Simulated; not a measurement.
# Mg2Fe4F8, a composed functional: a self-consistent calculation at fixed positions

Program: an electronic-structure code (development build), plane waves with its own PAW datasets. The cell is a known structure type with other elements put in, at an estimated volume. It was generated, and needn't be a real material.

## Input

Lengths are in Å, energies in eV and positions fractional. Keys for the starting density, mixing and convergence are left out.

```yaml
crystal:
  lattice:
    - [0.0, 4.425593, 4.425593]
    - [4.425593, 0.0, 4.425593]
    - [4.425593, 4.425593, 0.0]
  atoms:
    - { symbol: Mg, position: [0.0, 0.0, 0.0] }
    - { symbol: Mg, position: [0.25, 0.25, 0.25] }
    - { symbol: Fe, position: [0.625, 0.625, 0.625] }
    - { symbol: Fe, position: [0.125, 0.625, 0.625] }
    - { symbol: Fe, position: [0.625, 0.625, 0.125] }
    - { symbol: Fe, position: [0.625, 0.125, 0.625] }
    - { symbol: F, position: [0.375, 0.375, 0.375] }
    - { symbol: F, position: [0.375, 0.875, 0.875] }
    - { symbol: F, position: [0.375, 0.375, 0.875] }
    - { symbol: F, position: [0.875, 0.375, 0.875] }
    - { symbol: F, position: [0.875, 0.375, 0.375] }
    - { symbol: F, position: [0.875, 0.875, 0.875] }
    - { symbol: F, position: [0.375, 0.875, 0.375] }
    - { symbol: F, position: [0.875, 0.875, 0.375] }
kpoints:
  mp_grid: { grid: [4, 4, 4], shift: [0.0, 0.0, 0.0] }
magnetization:
  spin_polarized: false
scf:
  occupations: { method: fermi_dirac }
  lower_state_search: "off"
hamiltonian:
  pseudopotentials: { kind: paw }
  xc: { exchange: r2scan, correlation: pbe }
basis:
  ecutwfc: 500
```

## Result

- Free energy: -28267.5162 eV per cell, -2019.1083 eV per atom (its zero depends on the PAW datasets)
- Energy extrapolated to zero smearing: -28267.2557 eV per cell
- Valence electrons: 140
- k-points at the start of the run: 8
- Spin: not polarised

Electrons near each atom are the smooth valence density's integral over a sphere (radii in Å: Mg 1.40, Fe 1.40, F 0.96). The spheres may overlap, only waves up to 11 Å⁻¹ are summed, and the values aren't ionic charges.

| Atom | Electrons |
|---|---|
| Mg 1 | 9.83 |
| Mg 2 | 9.83 |
| Fe 3 | 15.25 |
| Fe 4 | 15.25 |
| Fe 5 | 15.25 |
| Fe 6 | 15.25 |
| F 7 | 6.77 |
| F 8 | 6.77 |
| F 9 | 6.77 |
| F 10 | 6.77 |
| F 11 | 6.77 |
| F 12 | 6.77 |
| F 13 | 6.77 |
| F 14 | 6.77 |

Long-wave Fourier components of the smooth valence density, as its integral over the cell times exp(-iG·r), in electrons:

| h k l | d, Å | Re | Im |
|---|---|---|---|
| 0 0 1 | 5.110 | -11.3 | 11.3 |
| 0 1 0 | 5.110 | -11.3 | 11.3 |
| 1 0 0 | 5.110 | -11.3 | 11.3 |
| 1 1 1 | 5.110 | -11.3 | -11.3 |
| 0 1 -1 | 3.129 | 14.4 | 0.00 |
| 1 0 -1 | 3.129 | 14.4 | 0.00 |
| 1 1 2 | 3.129 | 14.4 | 0.00 |
| 1 2 1 | 3.129 | 14.4 | 0.00 |
| 1 -1 0 | 3.129 | 14.4 | 0.00 |
| 2 1 1 | 3.129 | 14.4 | 0.00 |
| 0 1 2 | 2.669 | 21.9 | 21.9 |
| 0 2 1 | 2.669 | 21.9 | 21.9 |
| 1 0 2 | 2.669 | 21.9 | 21.9 |
| 1 1 -1 | 2.669 | 21.9 | -21.9 |

This state isn't known to be the ground state.
